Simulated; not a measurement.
# CsCl2, a composed functional: a self-consistent calculation at fixed positions

Program: an electronic-structure code (development build), plane waves with its own PAW datasets. The system is an isolated atom, molecule or cluster in a periodic box.

## Input

Lengths are in Å, energies in eV and positions fractional. Keys for the starting density, mixing and convergence are left out.

```yaml
crystal:
  lattice:
    - [13.518245, 0.0, 0.0]
    - [0.0, 13.631399, 0.0]
    - [0.0, 0.0, 12.048524]
  atoms:
    - { symbol: Cs, position: [0.535672318, 0.524841101, 0.610264215] }
    - { symbol: Cl, position: [0.652636775, 0.655520249, 0.389735785] }
    - { symbol: Cl, position: [0.347363225, 0.344479751, 0.54055854] }
kpoints:
  mp_grid: { grid: [1, 1, 1], shift: [0.0, 0.0, 0.0] }
magnetization:
  spin_polarized: false
scf:
  occupations: { method: fermi_dirac }
  lower_state_search: "off"
hamiltonian:
  pseudopotentials: { kind: paw }
  xc: { exchange: r2scan, correlation: pbesol }
total_charge: 1
basis:
  ecutwfc: 500
```

## Result

- Free energy: -7862.9913 eV per cell, -2620.9971 eV per atom (its zero depends on the PAW datasets)
- Energy extrapolated to zero smearing: -7862.7246 eV per cell
- Valence electrons: 22
- k-points at the start of the run: 1
- Spin: not polarised

Electrons near each atom are the smooth valence density's integral over a sphere (radii in Å: Cs 1.40, Cl 1.28). The spheres may overlap, only waves up to 11 Å⁻¹ are summed, and the values aren't ionic charges.

| Atom | Electrons |
|---|---|
| Cs 1 | 6.67 |
| Cl 2 | 5.84 |
| Cl 3 | 5.84 |

Long-wave Fourier components of the smooth valence density, as its integral over the cell times exp(-iG·r), in electrons:

| h k l | d, Å | Re | Im |
|---|---|---|---|
| 0 1 0 | 13.631 | -15.2 | 1.21 |
| 1 0 0 | 13.518 | -15.3 | 1.72 |
| 0 0 1 | 12.049 | -17.4 | 2.31 |
| 1 1 0 | 9.599 | 2.28 | -2.73 |
| 1 -1 0 | 9.599 | 20.3 | -0.50 |
| 0 1 1 | 9.028 | 15.8 | -3.05 |
| 0 1 -1 | 9.028 | 7.82 | 3.36 |
| 1 0 1 | 8.995 | 15.5 | -3.34 |
| 1 0 -1 | 8.995 | 8.27 | 2.88 |
| 1 1 1 | 7.508 | -4.70 | 5.81 |
| 1 1 -1 | 7.508 | 2.34 | -4.09 |
| 1 -1 1 | 7.508 | -15.7 | 2.44 |
| 1 -1 -1 | 7.508 | -16.5 | -1.66 |
| 0 2 0 | 6.816 | 1.95 | -2.07 |

This state isn't known to be the ground state.
